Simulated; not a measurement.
# Na2Al2H8Pb, r2SCAN: a self-consistent calculation at fixed positions

Program: an electronic-structure code (development build), plane waves with its own PAW datasets. The cell is a crystal's, with a point defect. It was generated, and needn't be a real material.

## Input

Lengths are in Å, energies in eV and positions fractional. Keys for the starting density, mixing and convergence are left out.

```yaml
crystal:
  lattice:
    - [0.03359, 5.319833, 0.028864]
    - [5.365749, 0.03359, 0.001121]
    - [2.698444, 2.645158, -5.850857]
  atoms:
    - { symbol: Na, position: [0.372449, 0.128246, 0.752492] }
    - { symbol: Na, position: [0.616012, 0.886419, 0.24854] }
    - { symbol: Al, position: [0.876498, 0.612285, 0.756169] }
    - { symbol: Al, position: [0.131688, 0.36721, 0.249078] }
    - { symbol: H, position: [0.64697, 0.290783, 0.928206] }
    - { symbol: H, position: [0.805587, 0.449225, 0.423647] }
    - { symbol: H, position: [0.959652, 0.773916, 0.910922] }
    - { symbol: H, position: [0.274239, 0.136333, 0.416672] }
    - { symbol: H, position: [0.359664, 0.680807, 0.077255] }
    - { symbol: H, position: [0.204558, 0.548612, 0.581611] }
    - { symbol: H, position: [0.058286, 0.229935, 0.08625] }
    - { symbol: H, position: [0.703678, 0.867537, 0.573612] }
    - { symbol: Pb, position: [0.081094, 0.882865, 0.343601] }
kpoints:
  mp_grid: { grid: [4, 4, 3], shift: [0.0, 0.5, 0.5] }
magnetization:
  spin_polarized: false
scf:
  occupations: { method: fermi_dirac }
  lower_state_search: "off"
hamiltonian:
  pseudopotentials: { kind: paw }
  xc: r2scan
total_charge: 2
basis:
  ecutwfc: 500
```

## Result

- Free energy: -16110.0817 eV per cell, -1239.2371 eV per atom (its zero depends on the PAW datasets)
- Energy extrapolated to zero smearing: -16110.0816 eV per cell
- Valence electrons: 44
- k-points at the start of the run: 24
- Spin: not polarised

Electrons near each atom are the smooth valence density's integral over a sphere (radii in Å: Na 1.40, Al 1.40, H 0.66, Pb 1.40). The spheres may overlap, only waves up to 11 Å⁻¹ are summed, and the values aren't ionic charges.

| Atom | Electrons |
|---|---|
| Na 1 | 8.11 |
| Na 2 | 8.24 |
| Al 3 | 1.97 |
| Al 4 | 2.19 |
| H 5 | 0.62 |
| H 6 | 0.61 |
| H 7 | 0.62 |
| H 8 | 0.67 |
| H 9 | 0.63 |
| H 10 | 0.63 |
| H 11 | 0.66 |
| H 12 | 0.62 |
| Pb 13 | 12.26 |

Long-wave Fourier components of the smooth valence density, as its integral over the cell times exp(-iG·r), in electrons:

| h k l | d, Å | Re | Im |
|---|---|---|---|
| 0 0 1 | 5.866 | -5.95 | -9.52 |
| 0 1 0 | 4.880 | 15.9 | 6.39 |
| 0 1 1 | 4.879 | 9.32 | -11.0 |
| 1 0 0 | 4.864 | 0.98 | -5.73 |
| 1 0 1 | 4.825 | -1.59 | -4.39 |
| 1 1 1 | 3.801 | -3.21 | -8.21 |
| 1 -1 0 | 3.754 | 1.96 | -8.58 |
| 1 1 0 | 3.202 | -6.91 | 1.97 |
| 1 1 2 | 3.179 | 10.1 | 6.24 |
| 1 -1 -1 | 3.173 | -10.0 | 5.27 |
| 1 0 -1 | 3.167 | -8.36 | 7.47 |
| 0 1 -1 | 3.161 | -15.2 | 2.26 |
| 0 1 2 | 3.160 | -15.4 | 4.07 |
| 1 -1 1 | 3.151 | 6.95 | 2.81 |

This state isn't known to be the ground state.
